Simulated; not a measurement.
# FBr6K2, a composed functional: a self-consistent calculation at fixed positions

Program: an electronic-structure code (development build), plane waves with its own PAW datasets. The cell is a known structure type with other elements put in, at an estimated volume. It was generated, and needn't be a real material.

## Input

Lengths are in Å, energies in eV and positions fractional. Keys for the starting density, mixing and convergence are left out.

```yaml
crystal:
  lattice:
    - [0.0, 5.242829, 5.242829]
    - [5.242829, 0.0, 5.242829]
    - [5.242829, 5.242829, 0.0]
  atoms:
    - { symbol: F, position: [0.0, 0.0, 0.0] }
    - { symbol: Br, position: [0.761, 0.239, 0.239] }
    - { symbol: Br, position: [0.239, 0.761, 0.239] }
    - { symbol: Br, position: [0.239, 0.761, 0.761] }
    - { symbol: Br, position: [0.761, 0.239, 0.761] }
    - { symbol: Br, position: [0.239, 0.239, 0.761] }
    - { symbol: Br, position: [0.761, 0.761, 0.239] }
    - { symbol: K, position: [0.25, 0.25, 0.25] }
    - { symbol: K, position: [0.75, 0.75, 0.75] }
kpoints:
  mp_grid: { grid: [3, 3, 3], shift: [0.0, 0.0, 0.0] }
magnetization:
  spin_polarized: false
scf:
  occupations: { method: fermi_dirac }
  lower_state_search: "off"
hamiltonian:
  pseudopotentials: { kind: paw }
  xc: { exchange: { b88: 0.41, pbe: 0.59 }, correlation: lyp }
basis:
  ecutwfc: 420
```

## Result

- Free energy: -20621.0409 eV per cell, -2291.2268 eV per atom (its zero depends on the PAW datasets)
- Energy extrapolated to zero smearing: -20620.8468 eV per cell
- Valence electrons: 67
- k-points at the start of the run: 4
- Spin: not polarised

Electrons near each atom are the smooth valence density's integral over a sphere (radii in Å: F 0.96, Br 1.40, K 1.40). The spheres may overlap, only waves up to 11 Å⁻¹ are summed, and the values aren't ionic charges.

| Atom | Electrons |
|---|---|
| F 1 | 6.50 |
| Br 2 | 5.84 |
| Br 3 | 5.84 |
| Br 4 | 5.84 |
| Br 5 | 5.84 |
| Br 6 | 5.84 |
| Br 7 | 5.84 |
| K 8 | 7.78 |
| K 9 | 7.78 |

Long-wave Fourier components of the smooth valence density, as its integral over the cell times exp(-iG·r), in electrons:

| h k l | d, Å | Re | Im |
|---|---|---|---|
| 0 0 1 | 6.054 | 8.85 | 0.00 |
| 0 1 0 | 6.054 | 8.85 | 0.00 |
| 1 0 0 | 6.054 | 8.85 | 0.00 |
| 1 1 1 | 6.054 | 8.85 | 0.00 |
| 0 1 1 | 5.243 | 2.85 | 0.00 |
| 1 0 1 | 5.243 | 2.85 | 0.00 |
| 1 1 0 | 5.243 | 2.85 | 0.00 |
| 0 1 -1 | 3.707 | 9.90 | 0.00 |
| 1 0 -1 | 3.707 | 9.90 | 0.00 |
| 1 1 2 | 3.707 | 9.90 | 0.00 |
| 1 2 1 | 3.707 | 9.90 | 0.00 |
| 1 -1 0 | 3.707 | 9.90 | 0.00 |
| 2 1 1 | 3.707 | 9.90 | 0.00 |
| 0 1 2 | 3.162 | 5.06 | 0.00 |

This state isn't known to be the ground state.
